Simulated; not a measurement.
# Re2O4, r2SCAN: a self-consistent calculation at fixed positions

Program: an electronic-structure code (development build), plane waves with its own PAW datasets. The cell is a known structure type with other elements put in, at an estimated volume. It was generated, and needn't be a real material.

## Input

Lengths are in Å, energies in eV and positions fractional. Keys for the starting density, mixing and convergence are left out.

```yaml
crystal:
  lattice:
    - [4.45781337, 0.0, 0.0]
    - [0.0, 4.45781337, 0.0]
    - [0.0, 0.0, 2.90770993]
  atoms:
    - { symbol: Re, position: [0.0, 0.0, 0.0] }
    - { symbol: Re, position: [0.5, 0.5, 0.5] }
    - { symbol: O, position: [0.303, 0.303, 0.0] }
    - { symbol: O, position: [0.197, 0.803, 0.5] }
    - { symbol: O, position: [0.697, 0.697, 0.0] }
    - { symbol: O, position: [0.803, 0.197, 0.5] }
kpoints:
  mp_grid: { grid: [4, 4, 6], shift: [0.0, 0.0, 0.5] }
magnetization:
  spin_polarized: false
scf:
  occupations: { method: fermi_dirac }
  lower_state_search: "off"
hamiltonian:
  pseudopotentials: { kind: paw }
  xc: r2scan
basis:
  ecutwfc: 500
```

## Result

- Free energy: -24032.4857 eV per cell, -4005.4143 eV per atom (its zero depends on the PAW datasets)
- Energy extrapolated to zero smearing: -24032.4192 eV per cell
- Valence electrons: 54
- k-points at the start of the run: 18
- Spin: not polarised

Electrons near each atom are the smooth valence density's integral over a sphere (radii in Å: Re 1.40, O 0.95). The spheres may overlap, only waves up to 11 Å⁻¹ are summed, and the values aren't ionic charges.

| Atom | Electrons |
|---|---|
| Re 1 | 15.05 |
| Re 2 | 15.05 |
| O 3 | 6.00 |
| O 4 | 6.00 |
| O 5 | 6.00 |
| O 6 | 6.00 |

Long-wave Fourier components of the smooth valence density, as its integral over the cell times exp(-iG·r), in electrons:

| h k l | d, Å | Re | Im |
|---|---|---|---|
| 1 1 0 | 3.152 | 19.0 | 0.00 |
| 1 -1 0 | 3.152 | 19.0 | 0.00 |
| 0 1 1 | 2.435 | 7.83 | 0.00 |
| 0 1 -1 | 2.435 | 7.83 | 0.00 |
| 1 0 1 | 2.435 | 7.83 | 0.00 |
| 1 0 -1 | 2.435 | 7.83 | 0.00 |
| 0 2 0 | 2.229 | 0.23 | 0.00 |
| 2 0 0 | 2.229 | 0.23 | 0.00 |
| 1 1 1 | 2.137 | -11.8 | 0.00 |
| 1 1 -1 | 2.137 | -11.8 | 0.00 |
| 1 -1 1 | 2.137 | 11.8 | 0.00 |
| 1 -1 -1 | 2.137 | 11.8 | 0.00 |
| 1 2 0 | 1.994 | 7.13 | 0.00 |
| 1 -2 0 | 1.994 | -7.13 | 0.00 |

This state isn't known to be the ground state.
